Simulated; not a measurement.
# As2Rh2La2, r2SCAN +U: a self-consistent calculation at fixed positions

Program: an electronic-structure code (development build), plane waves with its own PAW datasets. The cell is disordered. It was generated, and needn't be a real material.

## Input

Lengths are in Å, energies in eV and positions fractional. Keys for the starting density, mixing and convergence are left out.

```yaml
crystal:
  lattice:
    - [4.884444, -0.508623, 0.81549]
    - [0.73896, 4.948197, 0.397459]
    - [-0.450411, 0.311864, 5.610217]
  atoms:
    - { symbol: As, position: [0.596659, 0.861123, 0.077028] }
    - { symbol: As, position: [0.302084, 0.040527, 0.460771] }
    - { symbol: Rh, position: [0.790887, 0.947753, 0.549219] }
    - { symbol: Rh, position: [0.065177, 0.081677, 0.900816] }
    - { symbol: La, position: [0.555225, 0.427043, 0.785159] }
    - { symbol: La, position: [0.096493, 0.559583, 0.243139] }
kpoints:
  mp_grid: { grid: [4, 4, 3], shift: [0.5, 0.0, 0.5] }
magnetization:
  spin_polarized: false
scf:
  occupations: { method: gaussian, width: 0.1191 }
  lower_state_search: "off"
hamiltonian:
  pseudopotentials: { kind: paw }
  xc: r2scan
  hubbard:
    projectors: all-electron-ortho-atomic
    sites: [{ species: Rh, l: d, u_eff: 3.04 }]
basis:
  ecutwfc: 500
```

## Result

- Free energy: -35089.1006 eV per cell, -5848.1834 eV per atom (its zero depends on the PAW datasets)
- Energy extrapolated to zero smearing: -35089.0892 eV per cell
- Valence electrons: 86
- k-points at the start of the run: 24
- Spin: not polarised

Electrons near each atom are the smooth valence density's integral over a sphere (radii in Å: As 1.40, Rh 1.40, La 1.40). The spheres may overlap, only waves up to 11 Å⁻¹ are summed, and the values aren't ionic charges.

| Atom | Electrons |
|---|---|
| As 1 | 14.15 |
| As 2 | 14.21 |
| Rh 3 | 16.34 |
| Rh 4 | 16.30 |
| La 5 | 8.25 |
| La 6 | 8.27 |

Eigenvalues of the Hubbard occupation matrices (for one spin):

- Rh 3 4d: 0.72 0.85 0.88 0.90 0.92
- Rh 4 4d: 0.79 0.84 0.88 0.89 0.90

Long-wave Fourier components of the smooth valence density, as its integral over the cell times exp(-iG·r), in electrons:

| h k l | d, Å | Re | Im |
|---|---|---|---|
| 0 0 1 | 5.580 | -1.09 | 3.69 |
| 0 1 0 | 4.976 | 33.5 | 3.57 |
| 1 0 0 | 4.957 | 1.37 | 1.70 |
| 0 1 1 | 3.952 | 2.35 | 5.60 |
| 1 0 1 | 3.848 | -4.86 | 4.19 |
| 1 1 0 | 3.599 | -8.23 | -4.93 |
| 1 0 -1 | 3.579 | 5.72 | -2.78 |
| 0 1 -1 | 3.514 | -17.3 | -2.78 |
| 1 -1 0 | 3.431 | 15.4 | 8.80 |
| 1 1 1 | 3.234 | 5.63 | 4.68 |
| 1 -1 -1 | 2.964 | 0.88 | -4.57 |
| 1 -1 1 | 2.883 | 5.53 | 24.6 |
| 1 1 -1 | 2.850 | 2.23 | -25.3 |
| 0 0 2 | 2.790 | 18.6 | 1.65 |

This state isn't known to be the ground state.
